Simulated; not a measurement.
# ScSrO3, PBEsol with spin-orbit coupling: a self-consistent calculation at fixed positions

Program: an electronic-structure code (development build), plane waves with its own PAW datasets. The cell is a known structure type with other elements put in, at an estimated volume, with no exact symmetry. It was generated, and needn't be a real material.

## Input

Lengths are in Å, energies in eV and positions fractional. Keys for the starting density, mixing and convergence are left out.

```yaml
crystal:
  lattice:
    - [4.11529772, -0.00246993, -0.0145815]
    - [-0.00246993, 4.14844335, -0.00947698]
    - [-0.0145815, -0.00947698, 4.16900029]
  atoms:
    - { symbol: Sc, position: [0.021598, 0.972989, 0.013468] }
    - { symbol: Sr, position: [0.479884, 0.494382, 0.524236] }
    - { symbol: O, position: [0.486844, 0.990114, 0.99587] }
    - { symbol: O, position: [0.007199, 0.492413, 0.011215] }
    - { symbol: O, position: [0.982236, 0.994859, 0.504322] }
kpoints:
  mp_grid: { grid: [5, 4, 4], shift: [0.0, 0.5, 0.5] }
magnetization:
  noncollinear: true
  spin_orbit: true
scf:
  occupations: { method: methfessel_paxton, width: 0.0223 }
hamiltonian:
  pseudopotentials: { kind: paw_fr }
  xc: pbesol
basis:
  ecutwfc: 420
```

## Result

- Free energy: -7292.9635 eV per cell, -1458.5927 eV per atom (its zero depends on the PAW datasets)
- Energy extrapolated to zero smearing: -7292.9636 eV per cell
- Valence electrons: 39
- k-points at the start of the run: 40
- Spin: spinor wavefunctions, with every site's spin moment under 0.01 μB

Electrons near each atom are the smooth valence density's integral over a sphere (radii in Å: Sc 1.40, Sr 1.40, O 0.95). The spheres may overlap, only waves up to 11 Å⁻¹ are summed, and the values aren't ionic charges.

| Atom | Electrons |
|---|---|
| Sc 1 | 10.42 |
| Sr 2 | 7.95 |
| O 3 | 5.60 |
| O 4 | 5.59 |
| O 5 | 5.57 |

Long-wave Fourier components of the smooth valence density, as its integral over the cell times exp(-iG·r), in electrons:

| h k l | d, Å | Re | Im |
|---|---|---|---|
| 0 0 1 | 4.169 | 6.91 | 0.21 |
| 0 1 0 | 4.148 | 6.76 | 1.36 |
| 1 0 0 | 4.115 | 6.82 | -1.95 |
| 0 1 -1 | 2.947 | 6.08 | 1.79 |
| 1 0 -1 | 2.939 | 6.17 | 0.17 |
| 0 1 1 | 2.934 | 6.22 | 0.48 |
| 1 -1 0 | 2.923 | 5.96 | -0.79 |
| 1 1 0 | 2.920 | 6.19 | 0.92 |
| 1 0 1 | 2.918 | 6.12 | -2.85 |
| 1 1 -1 | 2.401 | -9.24 | -1.79 |
| 1 -1 -1 | 2.396 | -9.43 | -2.23 |
| 1 -1 1 | 2.392 | -9.73 | -1.52 |
| 1 1 1 | 2.382 | -9.26 | -1.10 |
| 0 0 2 | 2.084 | 16.1 | -1.93 |

A later search on this cell and these settings reached a state 10 meV per atom lower, so the state above isn't the ground state.
